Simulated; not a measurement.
# S4K2Mo2, r2SCAN: a self-consistent calculation at fixed positions

Program: an electronic-structure code (development build), plane waves with its own PAW datasets. The cell is a known structure type with other elements put in, then strained and with its atoms displaced. It was generated, and needn't be a real material.

## Input

Lengths are in Å, energies in eV and positions fractional. Keys for the starting density, mixing and convergence are left out.

```yaml
crystal:
  lattice:
    - [1.632564, 2.873323, 0.016539]
    - [-1.731382, 2.930375, -0.003675]
    - [0.098018, 0.036013, 16.377031]
  atoms:
    - { symbol: S, position: [0.319657, 0.346552, 0.144681] }
    - { symbol: S, position: [0.652645, 0.675586, 0.656146] }
    - { symbol: S, position: [0.332989, 0.309746, 0.348066] }
    - { symbol: S, position: [0.657553, 0.69291, 0.847362] }
    - { symbol: K, position: [0.964398, 0.024374, 0.996147] }
    - { symbol: K, position: [0.964801, 0.035296, 0.496175] }
    - { symbol: Mo, position: [0.993947, 0.004295, 0.248992] }
    - { symbol: Mo, position: [0.997372, 0.017439, 0.754062] }
kpoints:
  mp_grid: { grid: [6, 6, 2], shift: [0.0, 0.0, 0.5] }
magnetization:
  spin_polarized: false
scf:
  occupations: { method: fermi_dirac }
  lower_state_search: "off"
hamiltonian:
  pseudopotentials: { kind: paw }
  xc: r2scan
basis:
  ecutwfc: 500
```

## Result

- Free energy: -16649.3619 eV per cell, -2081.1702 eV per atom (its zero depends on the PAW datasets)
- Energy extrapolated to zero smearing: -16649.2450 eV per cell
- Valence electrons: 70
- k-points at the start of the run: 36
- Spin: not polarised

Electrons near each atom are the smooth valence density's integral over a sphere (radii in Å: S 1.32, K 1.40, Mo 1.40). The spheres may overlap, only waves up to 11 Å⁻¹ are summed, and the values aren't ionic charges.

| Atom | Electrons |
|---|---|
| S 1 | 5.39 |
| S 2 | 5.44 |
| S 3 | 5.45 |
| S 4 | 5.52 |
| K 5 | 7.91 |
| K 6 | 7.90 |
| Mo 7 | 12.46 |
| Mo 8 | 12.62 |

Long-wave Fourier components of the smooth valence density, as its integral over the cell times exp(-iG·r), in electrons:

| h k l | d, Å | Re | Im |
|---|---|---|---|
| 0 0 1 | 16.376 | 0.76 | 0.25 |
| 0 0 2 | 8.188 | -16.5 | 1.19 |
| 0 0 3 | 5.459 | -0.78 | -1.03 |
| 0 0 4 | 4.094 | 19.7 | 0.08 |
| 0 0 5 | 3.275 | 0.32 | -0.04 |
| 0 1 0 | 2.953 | 20.4 | -2.67 |
| 0 1 -1 | 2.910 | 6.75 | 0.31 |
| 0 1 1 | 2.902 | -6.56 | 0.70 |
| 1 1 0 | 2.901 | 19.1 | -0.39 |
| 1 0 0 | 2.867 | 19.0 | 2.26 |
| 1 1 1 | 2.858 | 7.44 | 0.64 |
| 1 1 -1 | 2.854 | -7.09 | 0.48 |
| 1 0 1 | 2.830 | -6.11 | -0.44 |
| 1 0 -1 | 2.818 | 6.67 | 0.37 |

This state isn't known to be the ground state.
